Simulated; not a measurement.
# PB, PBE: a self-consistent calculation at fixed positions

Program: an electronic-structure code (development build), plane waves with its own PAW datasets. The cell matches entry 9008835 of the Crystallography Open Database, at 0.996 times its volume per atom.

## Input

Lengths are in Å, energies in eV and positions fractional. Keys for the starting density, mixing and convergence are left out.

```yaml
crystal:
  lattice:
    - [0.0, 2.266291, 2.266291]
    - [2.266291, 0.0, 2.266291]
    - [2.266291, 2.266291, 0.0]
  atoms:
    - { symbol: P, position: [0.25, 0.25, 0.25] }
    - { symbol: B, position: [0.0, 0.0, 0.0] }
kpoints:
  mp_grid: { grid: [7, 7, 7], shift: [0.0, 0.0, 0.0] }
magnetization:
  spin_polarized: false
scf:
  occupations: { method: fermi_dirac, width: 0.0487 }
  lower_state_search: "off"
hamiltonian:
  pseudopotentials: { kind: paw }
  xc: pbe
basis:
  ecutwfc: 420
```

## Result

- Free energy: -912.4399 eV per cell, -456.2200 eV per atom (its zero depends on the PAW datasets)
- Energy extrapolated to zero smearing: -912.4399 eV per cell
- Valence electrons: 8
- k-points at the start of the run: 20
- Spin: not polarised

Electrons near each atom are the smooth valence density's integral over a sphere (radii in Å: P 1.39, B 1.15). The spheres may overlap, only waves up to 11 Å⁻¹ are summed, and the values aren't ionic charges.

| Atom | Electrons |
|---|---|
| P 1 | 5.22 |
| B 2 | 3.31 |

Long-wave Fourier components of the smooth valence density, as its integral over the cell times exp(-iG·r), in electrons:

| h k l | d, Å | Re | Im |
|---|---|---|---|
| 0 0 1 | 2.617 | 1.19 | -1.27 |
| 0 1 0 | 2.617 | 1.19 | -1.27 |
| 1 0 0 | 2.617 | 1.19 | -1.27 |
| 1 1 1 | 2.617 | 1.19 | 1.27 |
| 0 1 1 | 2.266 | 0.05 | 0.00 |
| 1 0 1 | 2.266 | 0.05 | 0.00 |
| 1 1 0 | 2.266 | 0.05 | 0.00 |
| 1 1 -1 | 1.367 | -0.09 | 0.27 |
| 1 2 0 | 1.367 | -0.09 | -0.27 |
| 1 2 2 | 1.367 | -0.09 | 0.27 |
| 2 1 0 | 1.367 | -0.09 | -0.27 |
| 2 1 2 | 1.367 | -0.09 | 0.27 |
| 2 2 1 | 1.367 | -0.09 | 0.27 |
| 0 1 2 | 1.367 | -0.09 | -0.27 |

This state isn't known to be the ground state.
